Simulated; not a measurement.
# TlS2Cr, r2SCAN: a self-consistent calculation at fixed positions

Program: an electronic-structure code (development build), plane waves with its own PAW datasets. The cell is disordered. It was generated, and needn't be a real material.

## Input

Lengths are in Å, energies in eV and positions fractional. Keys for the starting density, mixing and convergence are left out.

```yaml
crystal:
  lattice:
    - [4.99118, -0.806116, -0.58772]
    - [-0.029582, 4.498489, -0.246829]
    - [-0.315835, 0.48477, 3.713622]
  atoms:
    - { symbol: Tl, position: [0.600155, 0.318237, 0.52496] }
    - { symbol: S, position: [0.114138, 0.380705, 0.038137] }
    - { symbol: Cr, position: [0.804175, 0.82491, 0.042246] }
    - { symbol: S, position: [0.263606, 0.752022, 0.561047] }
kpoints:
  mp_grid: { grid: [4, 4, 5], shift: [0.5, 0.5, 0.5] }
magnetization:
  spin_polarized: false
scf:
  occupations: { method: cold, width: 0.0174 }
  lower_state_search: "off"
hamiltonian:
  pseudopotentials: { kind: paw }
  xc: r2scan
basis:
  ecutwfc: 500
```

## Result

- Free energy: -16648.6286 eV per cell, -4162.1571 eV per atom (its zero depends on the PAW datasets)
- Energy extrapolated to zero smearing: -16648.6286 eV per cell
- Valence electrons: 39
- k-points at the start of the run: 40
- Spin: not polarised

Electrons near each atom are the smooth valence density's integral over a sphere (radii in Å: Tl 1.40, S 1.32, Cr 1.40). The spheres may overlap, only waves up to 11 Å⁻¹ are summed, and the values aren't ionic charges.

| Atom | Electrons |
|---|---|
| Tl 1 | 11.31 |
| S 2 | 5.19 |
| Cr 3 | 12.77 |
| S 4 | 5.16 |

Long-wave Fourier components of the smooth valence density, as the integral over the cell of the density times exp(-iG·r), in electrons:

| h k l | d, Å | Re | Im |
|---|---|---|---|
| 1 0 0 | 4.916 | -1.17 | 9.68 |
| 0 1 0 | 4.445 | -1.71 | 2.78 |
| 0 0 1 | 3.666 | 2.02 | -0.98 |
| 1 -1 0 | 3.566 | 4.95 | -3.14 |
| 1 0 -1 | 3.284 | 9.27 | 7.79 |
| 1 1 0 | 3.081 | -0.29 | 9.85 |
| 0 1 1 | 2.889 | 6.74 | 8.90 |
| 1 -1 -1 | 2.831 | 9.99 | 12.8 |
| 0 1 -1 | 2.771 | 3.08 | 10.7 |
| 1 0 1 | 2.683 | 11.4 | 2.89 |
| 1 1 -1 | 2.486 | -14.6 | -0.12 |
| 2 0 0 | 2.458 | -6.02 | -1.33 |
| 1 -1 1 | 2.348 | 10.9 | 4.41 |
| 2 -1 0 | 2.297 | 6.25 | 13.1 |

This state isn't known to be the ground state. Spin polarisation was switched off, and a magnetic state may lie much lower.
